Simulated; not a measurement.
# S8Pd2P2Mn2, PBE +U: a self-consistent calculation at fixed positions

Program: an electronic-structure code (development build), plane waves with its own PAW datasets. The cell is a known structure type with other elements put in, then strained and with its atoms displaced. It was generated, and needn't be a real material.

## Input

Lengths are in Å, energies in eV and positions fractional. Keys for the starting density, mixing and convergence are left out.

```yaml
crystal:
  lattice:
    - [-0.050827, 6.941405, 0.063406]
    - [7.183677, -0.050827, -0.00468]
    - [3.570341, 3.392226, -5.867788]
  atoms:
    - { symbol: S, position: [0.292773, 0.47007, 0.745088] }
    - { symbol: S, position: [0.479474, 0.9694, 0.754684] }
    - { symbol: S, position: [0.961526, 0.821525, 0.750261] }
    - { symbol: S, position: [0.771697, 0.284016, 0.736968] }
    - { symbol: S, position: [0.207443, 0.726435, 0.277187] }
    - { symbol: S, position: [0.990654, 0.166787, 0.283307] }
    - { symbol: S, position: [0.518526, 0.001045, 0.309747] }
    - { symbol: S, position: [0.722946, 0.550136, 0.279167] }
    - { symbol: Pd, position: [0.9829, 0.517894, 0.01131], spin: 1.0 }
    - { symbol: Pd, position: [0.483122, 0.989142, 0.015498], spin: 1.0 }
    - { symbol: P, position: [0.257324, 0.725509, 0.500563] }
    - { symbol: P, position: [0.736457, 0.224203, 0.526881] }
    - { symbol: Mn, position: [0.225574, 0.258474, 0.501009], spin: 4.5 }
    - { symbol: Mn, position: [0.758948, 0.789304, 0.455926], spin: 4.5 }
kpoints:
  mp_grid: { grid: [3, 3, 3], shift: [0.0, 0.5, 0.0] }
magnetization:
  spin_polarized: true
scf:
  occupations: { method: fermi_dirac, width: 0.0356 }
hamiltonian:
  pseudopotentials: { kind: paw }
  xc: pbe
  hubbard:
    projectors: all-electron-ortho-atomic
    sites:
      - { species: Mn, l: d, u_eff: 6.23 }
      - { species: Pd, l: d, u_eff: 2.2 }
basis:
  ecutwfc: 420
```

## Result

- Free energy: -30466.5416 eV per cell, -2176.1815 eV per atom (its zero depends on the PAW datasets)
- Energy extrapolated to zero smearing: -30466.5305 eV per cell
- Valence electrons: 124
- k-points at the start of the run: 14
- Spin: collinear
- Total spin moment of the cell: about 10.6 μB

Electrons near each atom are the smooth valence density's integral over a sphere (radii in Å: S 1.32, Pd 1.40, P 1.39, Mn 1.40). The spheres may overlap, only waves up to 11 Å⁻¹ are summed, and the values aren't ionic charges. The spin moments are the program's own, from other spheres that don't overlap.

| Atom | Electrons | Spin moment, μB |
|---|---|---|
| S 1 | 5.47 | 0.01 |
| S 2 | 5.85 | 0.01 |
| S 3 | 5.32 | 0.01 |
| S 4 | 5.68 | 0.01 |
| S 5 | 5.97 | 0.01 |
| S 6 | 5.42 | 0.01 |
| S 7 | 5.53 | 0.01 |
| S 8 | 5.47 | 0.00 |
| Pd 9 | 17.68 | -0.02 |
| Pd 10 | 18.10 | 0.01 |
| P 11 | 5.58 | 0.02 |
| P 12 | 5.59 | 0.01 |
| Mn 13 | 13.48 | 4.87 |
| Mn 14 | 13.67 | 4.54 |

Long-wave Fourier components of the smooth valence density, as its integral over the cell times exp(-iG·r), in electrons:

| h k l | d, Å | Re | Im |
|---|---|---|---|
| 0 1 1 | 6.138 | 3.42 | 2.20 |
| 0 1 0 | 6.132 | 5.70 | 4.34 |
| 1 0 0 | 6.029 | 2.07 | 1.84 |
| 1 0 1 | 5.934 | 1.66 | -1.32 |
| 0 0 1 | 5.896 | -6.49 | -4.90 |
| 1 -1 0 | 5.027 | -20.6 | 2.46 |
| 1 1 1 | 4.956 | -23.1 | 0.85 |
| 1 -1 -1 | 3.852 | -42.6 | -8.03 |
| 1 1 0 | 3.817 | -42.4 | 0.92 |
| 1 -1 1 | 3.800 | -42.6 | -9.64 |
| 1 1 2 | 3.771 | -45.4 | -3.43 |
| 0 2 1 | 3.592 | 39.3 | -4.90 |
| 2 0 1 | 3.470 | 43.2 | 8.56 |
| 0 1 2 | 3.450 | -6.72 | 2.10 |

This state isn't known to be the ground state.
